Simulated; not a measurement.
# F2S, PBE0: a self-consistent calculation at fixed positions

Program: an electronic-structure code (development build), plane waves with its own PAW datasets. The cell is a known structure type with other elements put in, then strained and with its atoms displaced. It was generated, and needn't be a real material.

## Input

Lengths are in Å, energies in eV and positions fractional. Keys for the starting density, mixing and convergence are left out.

```yaml
crystal:
  lattice:
    - [-0.029499, 2.786931, 2.777098]
    - [2.835348, -0.015016, 2.762615]
    - [2.878089, 2.815188, -0.057757]
  atoms:
    - { symbol: F, position: [0.2656, 0.169241, 0.197236] }
    - { symbol: F, position: [0.724584, 0.782314, 0.713769] }
    - { symbol: S, position: [0.986797, 0.976888, 0.019701] }
kpoints:
  mp_grid: { grid: [3, 3, 3], shift: [0, 0, 0] }
magnetization:
  spin_polarized: false
scf:
  occupations: { method: fermi_dirac }
hamiltonian:
  pseudopotentials: { kind: paw }
  xc: pbe0
basis:
  ecutwfc: 420
```

## Result

The hybrid ran on the mesh above. Its free energy and density were then corrected to a 6×6×5 mesh, by adding the change that a PBE run showed between the two meshes.

- Free energy: -2512.4982 eV per cell, -837.4994 eV per atom (its zero depends on the PAW datasets)
- Valence electrons: 20
- k-points at the start of the run: 14
- Spin: not polarised

Electrons near each atom are the smooth valence density's integral over a sphere (radii in Å: F 0.96, S 1.32). The spheres may overlap, only waves up to 11 Å⁻¹ are summed, and the values aren't ionic charges.

| Atom | Electrons |
|---|---|
| F 1 | 6.58 |
| F 2 | 6.56 |
| S 3 | 4.48 |

Long-wave Fourier components of the smooth valence density, as its integral over the cell times exp(-iG·r), in electrons:

| h k l | d, Å | Re | Im |
|---|---|---|---|
| 0 0 1 | 3.312 | 3.27 | -0.12 |
| 1 0 0 | 3.268 | 1.24 | 0.19 |
| 0 1 0 | 3.247 | 6.20 | 0.96 |
| 1 1 1 | 3.223 | -0.11 | -1.07 |
| 0 1 1 | 2.871 | -6.67 | -4.02 |
| 1 0 1 | 2.808 | -8.00 | -3.29 |
| 1 1 0 | 2.798 | -8.00 | -1.38 |
| 1 0 -1 | 2.030 | 8.70 | -1.74 |
| 1 1 2 | 2.012 | 6.54 | 5.12 |
| 1 -1 0 | 2.003 | 7.40 | -0.87 |
| 0 1 -1 | 1.997 | 7.86 | -0.83 |
| 1 2 1 | 1.979 | 5.67 | 3.79 |
| 2 1 1 | 1.967 | 7.68 | 3.86 |
| 0 1 2 | 1.740 | -1.62 | -1.97 |

This state isn't known to be the ground state.
